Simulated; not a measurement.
# NdAg2In, PBE: a self-consistent calculation at fixed positions

Program: an electronic-structure code (development build), plane waves with its own PAW datasets. The cell is a known structure type with other elements put in, at an estimated volume. It was generated, and needn't be a real material.

## Input

Lengths are in Å, energies in eV and positions fractional. Keys for the starting density, mixing and convergence are left out.

```yaml
crystal:
  lattice:
    - [0.0, 3.508683, 3.508683]
    - [3.508683, 0.0, 3.508683]
    - [3.508683, 3.508683, 0.0]
  atoms:
    - { symbol: Nd, position: [0.0, 0.0, 0.0] }
    - { symbol: Ag, position: [0.25, 0.25, 0.25] }
    - { symbol: Ag, position: [0.75, 0.75, 0.75] }
    - { symbol: In, position: [0.5, 0.5, 0.5] }
kpoints:
  mp_grid: { grid: [5, 5, 5], shift: [0.0, 0.0, 0.0] }
magnetization:
  spin_polarized: false
scf:
  occupations: { method: fermi_dirac, width: 0.0428 }
  lower_state_search: "off"
hamiltonian:
  pseudopotentials: { kind: paw }
  xc: pbe
basis:
  ecutwfc: 420
```

## Result

- Free energy: -28109.2871 eV per cell, -7027.3218 eV per atom (its zero depends on the PAW datasets)
- Energy extrapolated to zero smearing: -28109.2084 eV per cell
- Valence electrons: 65
- k-points at the start of the run: 10
- Spin: not polarised

Electrons near each atom are the smooth valence density's integral over a sphere (radii in Å: Nd 1.40, Ag 1.40, In 1.40). The spheres may overlap, only waves up to 11 Å⁻¹ are summed, and the values aren't ionic charges.

| Atom | Electrons |
|---|---|
| Nd 1 | 11.57 |
| Ag 2 | 18.13 |
| Ag 3 | 18.13 |
| In 4 | 11.47 |

Long-wave Fourier components of the smooth valence density, as its integral over the cell times exp(-iG·r), in electrons:

| h k l | d, Å | Re | Im |
|---|---|---|---|
| 0 0 1 | 4.051 | -0.54 | 0.00 |
| 0 1 0 | 4.051 | -0.54 | 0.00 |
| 1 0 0 | 4.051 | -0.54 | 0.00 |
| 1 1 1 | 4.051 | -0.54 | 0.00 |
| 0 1 1 | 3.509 | -11.6 | 0.00 |
| 1 0 1 | 3.509 | -11.6 | 0.00 |
| 1 1 0 | 3.509 | -11.6 | 0.00 |
| 1 1 2 | 2.481 | 32.6 | 0.00 |
| 1 2 1 | 2.481 | 32.6 | 0.00 |
| 1 -1 0 | 2.481 | 32.6 | 0.00 |
| 2 1 1 | 2.481 | 32.6 | 0.00 |
| 0 1 -1 | 2.481 | 32.6 | 0.00 |
| 1 0 -1 | 2.481 | 32.6 | 0.00 |
| 1 2 0 | 2.116 | -1.47 | 0.00 |

This state isn't known to be the ground state.
